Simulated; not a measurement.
# F6VCs2Pb, PBE: a self-consistent calculation at fixed positions

Program: an electronic-structure code (development build), plane waves with its own PAW datasets. The cell is a crystal's, with a point defect. It was generated, and needn't be a real material.

## Input

Lengths are in Å, energies in eV and positions fractional. Keys for the starting density, mixing and convergence are left out.

```yaml
crystal:
  lattice:
    - [0.310834, 4.694935, 4.789891]
    - [4.95454, 0.15229, 4.948436]
    - [4.955806, 4.854746, 0.151023]
  atoms:
    - { symbol: F, position: [0.968751, 0.005661, 0.001572] }
    - { symbol: F, position: [0.825125, 0.199127, 0.208289] }
    - { symbol: V, position: [0.236534, 0.791581, 0.201003] }
    - { symbol: F, position: [0.209017, 0.827628, 0.788311] }
    - { symbol: F, position: [0.830904, 0.229175, 0.782075] }
    - { symbol: F, position: [0.217969, 0.22114, 0.771323] }
    - { symbol: F, position: [0.790827, 0.783828, 0.239747] }
    - { symbol: Cs, position: [0.239145, 0.25934, 0.24013] }
    - { symbol: Cs, position: [0.753057, 0.742332, 0.733248] }
    - { symbol: Pb, position: [0.474724, 0.504771, 0.548143] }
kpoints:
  mp_grid: { grid: [4, 4, 3], shift: [0.5, 0.5, 0.5] }
magnetization:
  spin_polarized: false
scf:
  occupations: { method: fermi_dirac }
  lower_state_search: "off"
hamiltonian:
  pseudopotentials: { kind: paw }
  xc: pbe
basis:
  ecutwfc: 420
```

## Result

- Free energy: -31002.2891 eV per cell, -3100.2289 eV per atom (its zero depends on the PAW datasets)
- Energy extrapolated to zero smearing: -31002.0479 eV per cell
- Valence electrons: 87
- k-points at the start of the run: 24
- Spin: not polarised

Electrons near each atom are the smooth valence density's integral over a sphere (radii in Å: F 0.96, V 1.40, Cs 1.40, Pb 1.40). The spheres may overlap, only waves up to 11 Å⁻¹ are summed, and the values aren't ionic charges.

| Atom | Electrons |
|---|---|
| F 1 | 6.54 |
| F 2 | 6.58 |
| V 3 | 11.57 |
| F 4 | 6.58 |
| F 5 | 6.55 |
| F 6 | 6.59 |
| F 7 | 6.59 |
| Cs 8 | 6.67 |
| Cs 9 | 6.68 |
| Pb 10 | 11.80 |

Long-wave Fourier components of the smooth valence density, as its integral over the cell times exp(-iG·r), in electrons:

| h k l | d, Å | Re | Im |
|---|---|---|---|
| 1 1 1 | 5.733 | 8.81 | -3.44 |
| 0 0 1 | 5.502 | 4.73 | -0.74 |
| 0 1 0 | 5.493 | 6.17 | 3.60 |
| 1 0 0 | 5.258 | 7.83 | -6.01 |
| 1 1 0 | 4.786 | 22.6 | -4.04 |
| 0 1 1 | 4.784 | 24.6 | -4.50 |
| 1 0 1 | 4.691 | 16.8 | -3.20 |
| 1 2 1 | 3.499 | 17.1 | -0.76 |
| 1 1 2 | 3.466 | 9.85 | -0.81 |
| 0 1 -1 | 3.358 | 8.17 | 2.94 |
| 2 1 1 | 3.342 | 10.5 | 3.74 |
| 1 0 -1 | 3.280 | 13.5 | 1.81 |
| 1 -1 0 | 3.245 | 10.5 | 3.51 |
| 1 2 2 | 2.987 | -1.29 | 1.81 |

This state isn't known to be the ground state.
